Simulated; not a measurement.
# Sr4Au4In2, PBE: a self-consistent calculation at fixed positions

Program: an electronic-structure code (development build), plane waves with its own PAW datasets. The cell is a known structure type with other elements put in, then strained and with its atoms displaced. It was generated, and needn't be a real material.

## Input

Lengths are in Å, energies in eV and positions fractional. Keys for the starting density, mixing and convergence are left out.

```yaml
crystal:
  lattice:
    - [-0.005849, 6.169116, -0.000176]
    - [5.433968, -3.08964, -0.000904]
    - [2.036146, -0.001669, -8.236914]
  atoms:
    - { symbol: Sr, position: [0.490261, 0.672919, 0.639615] }
    - { symbol: Sr, position: [0.789804, 0.287715, 0.838647] }
    - { symbol: Sr, position: [0.526715, 0.279665, 0.370251] }
    - { symbol: Sr, position: [0.211232, 0.713114, 0.122645] }
    - { symbol: Au, position: [0.243791, 0.262127, 0.96982] }
    - { symbol: Au, position: [0.007778, 0.736045, 0.481007] }
    - { symbol: Au, position: [0.711275, 0.732756, 0.006607] }
    - { symbol: Au, position: [0.00338, 0.272475, 0.481641] }
    - { symbol: In, position: [0.152924, 0.00428, 0.769178] }
    - { symbol: In, position: [0.836523, 0.993064, 0.246542] }
kpoints:
  mp_grid: { grid: [4, 4, 3], shift: [0.0, 0.0, 0.5] }
magnetization:
  spin_polarized: false
scf:
  occupations: { method: fermi_dirac, width: 0.0406 }
  lower_state_search: "off"
hamiltonian:
  pseudopotentials: { kind: paw }
  xc: pbe
basis:
  ecutwfc: 420
```

## Result

- Free energy: -77975.8306 eV per cell, -7797.5831 eV per atom (its zero depends on the PAW datasets)
- Energy extrapolated to zero smearing: -77975.8164 eV per cell
- Valence electrons: 142
- k-points at the start of the run: 26
- Spin: not polarised

Electrons near each atom are the smooth valence density's integral over a sphere (radii in Å: Sr 1.40, Au 1.40, In 1.40). The spheres may overlap, only waves up to 11 Å⁻¹ are summed, and the values aren't ionic charges.

| Atom | Electrons |
|---|---|
| Sr 1 | 8.04 |
| Sr 2 | 8.04 |
| Sr 3 | 8.03 |
| Sr 4 | 8.04 |
| Au 5 | 17.94 |
| Au 6 | 17.83 |
| Au 7 | 17.85 |
| Au 8 | 17.84 |
| In 9 | 11.61 |
| In 10 | 11.52 |

Long-wave Fourier components of the smooth valence density, as its integral over the cell times exp(-iG·r), in electrons:

| h k l | d, Å | Re | Im |
|---|---|---|---|
| 0 0 1 | 8.236 | 0.91 | 0.06 |
| 1 -1 0 | 5.329 | 28.7 | 3.79 |
| 1 0 0 | 5.320 | 29.7 | -0.46 |
| 0 1 0 | 5.272 | 6.42 | -0.45 |
| 0 1 1 | 5.022 | 8.37 | 0.54 |
| 1 -1 -1 | 4.744 | 18.5 | -0.45 |
| 1 0 1 | 4.739 | -10.7 | -4.60 |
| 1 -1 1 | 4.245 | 30.2 | 7.48 |
| 1 0 -1 | 4.241 | -32.3 | 1.19 |
| 0 0 2 | 4.118 | 33.6 | 12.3 |
| 0 1 -1 | 4.023 | -1.92 | 3.32 |
| 0 1 2 | 3.706 | 5.37 | 5.22 |
| 1 -1 -2 | 3.469 | 2.31 | -0.26 |
| 1 0 2 | 3.466 | 11.5 | 4.11 |

This state isn't known to be the ground state.
